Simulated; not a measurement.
# Ag2Sb4S8Br2, r2SCAN: a self-consistent calculation at fixed positions

Program: an electronic-structure code (development build), plane waves with its own PAW datasets. The cell is a known structure type with other elements put in, at an estimated volume. It was generated, and needn't be a real material.

## Input

Lengths are in Å, energies in eV and positions fractional. Keys for the starting density, mixing and convergence are left out.

```yaml
crystal:
  lattice:
    - [0.0, 3.815109, 0.0]
    - [9.953124, -1.907555, 0.0]
    - [-4.353289, 1.907555, -10.048536]
  atoms:
    - { symbol: Ag, position: [0.33668, 0.10714, 0.43378] }
    - { symbol: Ag, position: [0.66332, 0.89286, 0.56622] }
    - { symbol: Sb, position: [0.04659, 0.31008, 0.2169] }
    - { symbol: Sb, position: [0.95341, 0.68992, 0.7831] }
    - { symbol: Sb, position: [0.70494, 0.31292, 0.90304] }
    - { symbol: Sb, position: [0.29506, 0.68708, 0.09696] }
    - { symbol: S, position: [0.2123, 0.0764, 0.6518] }
    - { symbol: S, position: [0.7877, 0.9236, 0.3482] }
    - { symbol: S, position: [0.3195, 0.5075, 0.8685] }
    - { symbol: S, position: [0.6805, 0.4925, 0.1315] }
    - { symbol: S, position: [0.1013, 0.1779, 0.9753] }
    - { symbol: S, position: [0.8987, 0.8221, 0.0247] }
    - { symbol: S, position: [0.4634, 0.139, 0.2122] }
    - { symbol: S, position: [0.5366, 0.861, 0.7878] }
    - { symbol: Br, position: [0.89602, 0.32676, 0.53472] }
    - { symbol: Br, position: [0.10398, 0.67324, 0.46528] }
kpoints:
  mp_grid: { grid: [5, 2, 2], shift: [0.0, 0.5, 0.5] }
magnetization:
  spin_polarized: false
scf:
  occupations: { method: fermi_dirac }
  lower_state_search: "off"
hamiltonian:
  pseudopotentials: { kind: paw }
  xc: r2scan
basis:
  ecutwfc: 500
```

## Result

- Free energy: -54039.0281 eV per cell, -3377.4393 eV per atom (its zero depends on the PAW datasets)
- Energy extrapolated to zero smearing: -54038.8445 eV per cell
- Valence electrons: 160
- k-points at the start of the run: 10
- Spin: not polarised

Electrons near each atom are the smooth valence density's integral over a sphere (radii in Å: Ag 1.40, Sb 1.40, S 1.32, Br 1.40). The spheres may overlap, only waves up to 11 Å⁻¹ are summed, and the values aren't ionic charges.

| Atom | Electrons |
|---|---|
| Ag 1 | 18.02 |
| Ag 2 | 18.02 |
| Sb 3 | 12.98 |
| Sb 4 | 12.98 |
| Sb 5 | 12.95 |
| Sb 6 | 12.95 |
| S 7 | 5.15 |
| S 8 | 5.15 |
| S 9 | 5.35 |
| S 10 | 5.35 |
| S 11 | 5.35 |
| S 12 | 5.35 |
| S 13 | 5.28 |
| S 14 | 5.28 |
| Br 15 | 6.04 |
| Br 16 | 6.04 |

Long-wave Fourier components of the smooth valence density, as its integral over the cell times exp(-iG·r), in electrons:

| h k l | d, Å | Re | Im |
|---|---|---|---|
| 0 0 1 | 10.049 | -2.42 | 0.00 |
| 0 1 0 | 9.133 | 12.0 | 0.00 |
| 0 1 -1 | 8.694 | -17.3 | 0.00 |
| 0 1 1 | 5.721 | -52.6 | 0.00 |
| 0 1 -2 | 5.401 | -3.45 | 0.00 |
| 0 0 2 | 5.024 | 14.4 | 0.00 |
| 0 2 -1 | 4.967 | -11.6 | 0.00 |
| 0 2 0 | 4.566 | -24.5 | 0.00 |
| 0 2 -2 | 4.347 | -5.79 | 0.00 |
| 0 1 2 | 3.809 | 30.0 | 0.00 |
| 1 -1 1 | 3.727 | 2.82 | 0.00 |
| 1 0 0 | 3.727 | 2.82 | 0.00 |
| 0 1 -3 | 3.648 | -14.7 | 0.00 |
| 0 2 1 | 3.647 | -26.0 | 0.00 |

This state isn't known to be the ground state.
